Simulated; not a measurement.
# Bi4Se4Te2, PBE: a self-consistent calculation at fixed positions

Program: an electronic-structure code (development build), plane waves with its own PAW datasets. The cell is disordered. It was generated, and needn't be a real material.

## Input

Lengths are in Å, energies in eV and positions fractional. Keys for the starting density, mixing and convergence are left out.

```yaml
crystal:
  lattice:
    - [6.965292, 0.80762, 0.104213]
    - [-0.256305, 6.435133, 0.199294]
    - [-1.061441, -0.090633, 7.032269]
  atoms:
    - { symbol: Bi, position: [0.103004, 0.406908, 0.684399] }
    - { symbol: Bi, position: [0.619547, 0.628164, 0.670212] }
    - { symbol: Bi, position: [0.480344, 0.800289, 0.170928] }
    - { symbol: Bi, position: [0.428012, 0.249733, 0.401182] }
    - { symbol: Se, position: [0.918229, 0.645105, 0.301791] }
    - { symbol: Se, position: [0.812133, 0.055273, 0.650096] }
    - { symbol: Se, position: [0.058872, 0.788041, 0.948571] }
    - { symbol: Se, position: [0.210204, 0.890159, 0.580462] }
    - { symbol: Te, position: [0.51167, 0.256537, 0.956298] }
    - { symbol: Te, position: [0.973896, 0.233975, 0.087557] }
kpoints:
  mp_grid: { grid: [3, 3, 3], shift: [0.0, 0.0, 0.5] }
magnetization:
  spin_polarized: false
scf:
  occupations: { method: fermi_dirac }
  lower_state_search: "off"
hamiltonian:
  pseudopotentials: { kind: paw }
  xc: pbe
basis:
  ecutwfc: 420
```

## Result

- Free energy: -85420.7863 eV per cell, -8542.0786 eV per atom (its zero depends on the PAW datasets)
- Energy extrapolated to zero smearing: -85420.6631 eV per cell
- Valence electrons: 156
- k-points at the start of the run: 14
- Spin: not polarised

Electrons near each atom are the smooth valence density's integral over a sphere (radii in Å: Bi 1.40, Se 1.40, Te 1.40). The spheres may overlap, only waves up to 11 Å⁻¹ are summed, and the values aren't ionic charges.

| Atom | Electrons |
|---|---|
| Bi 1 | 12.62 |
| Bi 2 | 12.63 |
| Bi 3 | 12.61 |
| Bi 4 | 12.66 |
| Se 5 | 14.70 |
| Se 6 | 14.74 |
| Se 7 | 14.70 |
| Se 8 | 14.71 |
| Te 9 | 13.92 |
| Te 10 | 13.88 |

Long-wave Fourier components of the smooth valence density, as its integral over the cell times exp(-iG·r), in electrons:

| h k l | d, Å | Re | Im |
|---|---|---|---|
| 0 0 1 | 7.043 | -2.32 | 10.5 |
| 1 0 0 | 6.926 | 11.9 | -1.58 |
| 0 1 0 | 6.421 | 4.89 | 3.60 |
| 1 0 -1 | 5.317 | 3.94 | -3.23 |
| 1 1 0 | 4.909 | 1.86 | 7.24 |
| 0 1 1 | 4.829 | 2.56 | -0.93 |
| 0 1 -1 | 4.666 | -5.04 | -10.7 |
| 1 0 1 | 4.631 | 4.25 | 7.47 |
| 1 -1 0 | 4.532 | -2.56 | -14.1 |
| 1 1 -1 | 4.168 | 14.0 | -16.0 |
| 1 -1 -1 | 4.026 | 3.24 | -5.14 |
| 1 1 1 | 3.899 | 0.32 | 22.3 |
| 1 -1 1 | 3.627 | -15.6 | 6.56 |
| 0 0 2 | 3.522 | 3.40 | -24.2 |

This state isn't known to be the ground state.
